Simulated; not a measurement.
# Sm2Pt10, PBE: a self-consistent calculation at fixed positions

Program: an electronic-structure code (development build), plane waves with its own PAW datasets. The cell is a known structure type with other elements put in, at an estimated volume. It was generated, and needn't be a real material.

## Input

Lengths are in Å, energies in eV and positions fractional. Keys for the starting density, mixing and convergence are left out.

```yaml
crystal:
  lattice:
    - [2.66429801, 4.61469584, 4.36908976]
    - [-2.66429801, 4.61469584, 0.0]
    - [2.66429801, 4.61469584, -4.36908976]
  atoms:
    - { symbol: Sm, position: [0.0, 0.0, 0.0], spin: 5.0 }
    - { symbol: Sm, position: [0.5, 0.0, 0.5], spin: -5.0 }
    - { symbol: Pt, position: [0.0, 0.5, 0.5] }
    - { symbol: Pt, position: [0.5, 0.5, 0.0] }
    - { symbol: Pt, position: [0.0, 0.0, 0.5] }
    - { symbol: Pt, position: [0.5, 0.0, 0.0] }
    - { symbol: Pt, position: [0.25, 0.5, 0.75] }
    - { symbol: Pt, position: [0.75, 0.5, 0.25] }
    - { symbol: Pt, position: [0.16665, 0.3334, 0.16665] }
    - { symbol: Pt, position: [0.66665, 0.3334, 0.66665] }
    - { symbol: Pt, position: [0.3333, 0.6667, 0.3333] }
    - { symbol: Pt, position: [0.8333, 0.6667, 0.8333] }
kpoints:
  mp_grid: { grid: [3, 4, 3], shift: [0.5, 0.0, 0.5] }
magnetization:
  spin_polarized: true
scf:
  occupations: { method: fermi_dirac, width: 0.0696 }
hamiltonian:
  pseudopotentials: { kind: paw }
  xc: pbe
basis:
  ecutwfc: 420
```

## Result

- Free energy: -141726.6349 eV per cell, -11810.5529 eV per atom (its zero depends on the PAW datasets)
- Energy extrapolated to zero smearing: -141726.4597 eV per cell
- Valence electrons: 212
- k-points at the start of the run: 19 (the crystal's symmetry wasn't imposed)
- Spin: collinear

Electrons near each atom are the smooth valence density's integral over a sphere (radii in Å: Sm 1.40, Pt 1.40). The spheres may overlap, only waves up to 11 Å⁻¹ are summed, and the values aren't ionic charges. The spin moments are the program's own, from other spheres that don't overlap.

| Atom | Electrons | Spin moment, μB |
|---|---|---|
| Sm 1 | 13.69 | 5.43 |
| Sm 2 | 13.69 | -5.43 |
| Pt 3 | 17.20 | 0.00 |
| Pt 4 | 17.20 | 0.00 |
| Pt 5 | 17.19 | 0.00 |
| Pt 6 | 17.19 | 0.00 |
| Pt 7 | 17.19 | 0.00 |
| Pt 8 | 17.19 | 0.00 |
| Pt 9 | 17.16 | -0.01 |
| Pt 10 | 17.16 | 0.01 |
| Pt 11 | 17.16 | 0.01 |
| Pt 12 | 17.16 | -0.01 |

Long-wave Fourier components of the smooth valence density, as its integral over the cell times exp(-iG·r), in electrons:

| h k l | d, Å | Re | Im |
|---|---|---|---|
| 0 1 0 | 4.615 | -33.7 | 0.01 |
| 1 0 1 | 4.615 | -33.7 | -0.01 |
| 1 1 1 | 4.615 | -33.7 | 0.00 |
| 1 0 -1 | 4.369 | -4.69 | 0.00 |
| 1 -1 -1 | 3.173 | 18.2 | -0.01 |
| 0 0 2 | 3.173 | 18.3 | -0.01 |
| 1 1 -1 | 3.173 | 18.2 | 0.01 |
| 2 0 0 | 3.173 | 18.3 | -0.01 |
| 0 1 2 | 3.173 | 18.2 | 0.00 |
| 2 1 0 | 3.173 | 18.2 | 0.00 |
| 1 -1 1 | 2.664 | 34.1 | 0.02 |
| 1 2 1 | 2.664 | 34.1 | -0.01 |
| 2 1 2 | 2.664 | 34.1 | 0.01 |
| 0 2 0 | 2.307 | 44.5 | 0.01 |

This state isn't known to be the ground state. An open f shell has many self-consistent states, and a run often ends in a higher one.
